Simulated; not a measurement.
# Cl6Rb2Ti2, a composed functional: a self-consistent calculation at fixed positions

Program: an electronic-structure code (development build), plane waves with its own PAW datasets. The cell is a known structure type with other elements put in, at an estimated volume. It was generated, and needn't be a real material.

## Input

Lengths are in Å, energies in eV and positions fractional. Keys for the starting density, mixing and convergence are left out.

```yaml
crystal:
  lattice:
    - [3.6465727, 6.31604813, 0.0]
    - [-3.6465727, 6.31604813, 0.0]
    - [0.0, 0.0, 6.08434867]
  atoms:
    - { symbol: Cl, position: [0.1571, 0.1571, 0.25] }
    - { symbol: Cl, position: [0.8429, 0.3142, 0.75] }
    - { symbol: Cl, position: [0.6858, 0.1571, 0.25] }
    - { symbol: Cl, position: [0.8429, 0.8429, 0.75] }
    - { symbol: Cl, position: [0.1571, 0.6858, 0.25] }
    - { symbol: Cl, position: [0.3142, 0.8429, 0.75] }
    - { symbol: Rb, position: [0.6667, 0.6666, 0.25] }
    - { symbol: Rb, position: [0.3334, 0.3333, 0.75] }
    - { symbol: Ti, position: [0.0, 0.0, 0.0] }
    - { symbol: Ti, position: [0.0, 0.0, 0.5] }
kpoints:
  mp_grid: { grid: [3, 3, 3], shift: [0.0, 0.0, 0.0] }
magnetization:
  spin_polarized: false
scf:
  occupations: { method: fermi_dirac, width: 0.0326 }
  lower_state_search: "off"
hamiltonian:
  pseudopotentials: { kind: paw }
  xc: { exchange: { rpw86: 0.61, slater: 0.39 }, correlation: lyp }
basis:
  ecutwfc: 420
```

## Result

- Free energy: -17872.8536 eV per cell, -1787.2854 eV per atom (its zero depends on the PAW datasets)
- Energy extrapolated to zero smearing: -17872.8131 eV per cell
- Valence electrons: 84
- k-points at the start of the run: 8
- Spin: not polarised

Electrons near each atom are the smooth valence density's integral over a sphere (radii in Å: Cl 1.28, Rb 1.40, Ti 1.40). The spheres may overlap, only waves up to 11 Å⁻¹ are summed, and the values aren't ionic charges.

| Atom | Electrons |
|---|---|
| Cl 1 | 6.24 |
| Cl 2 | 6.24 |
| Cl 3 | 6.24 |
| Cl 4 | 6.24 |
| Cl 5 | 6.24 |
| Cl 6 | 6.24 |
| Rb 7 | 7.40 |
| Rb 8 | 7.40 |
| Ti 9 | 10.93 |
| Ti 10 | 10.93 |

Long-wave Fourier components of the smooth valence density, as its integral over the cell times exp(-iG·r), in electrons:

| h k l | d, Å | Re | Im |
|---|---|---|---|
| 0 1 0 | 6.316 | 22.2 | 0.00 |
| 1 0 0 | 6.316 | 22.2 | 0.00 |
| 1 1 0 | 6.316 | 22.2 | 0.00 |
| 0 1 1 | 4.382 | 2.57 | 0.00 |
| 0 1 -1 | 4.382 | -2.57 | 0.00 |
| 1 0 1 | 4.382 | 2.57 | 0.00 |
| 1 0 -1 | 4.382 | -2.57 | 0.00 |
| 1 1 1 | 4.382 | -2.57 | 0.00 |
| 1 1 -1 | 4.382 | 2.57 | 0.00 |
| 1 -1 0 | 3.647 | 18.3 | -0.01 |
| 1 2 0 | 3.647 | 18.3 | 0.00 |
| 2 1 0 | 3.647 | 18.3 | 0.00 |
| 0 2 0 | 3.158 | -0.23 | 0.00 |
| 2 0 0 | 3.158 | -0.23 | 0.00 |

This state isn't known to be the ground state.
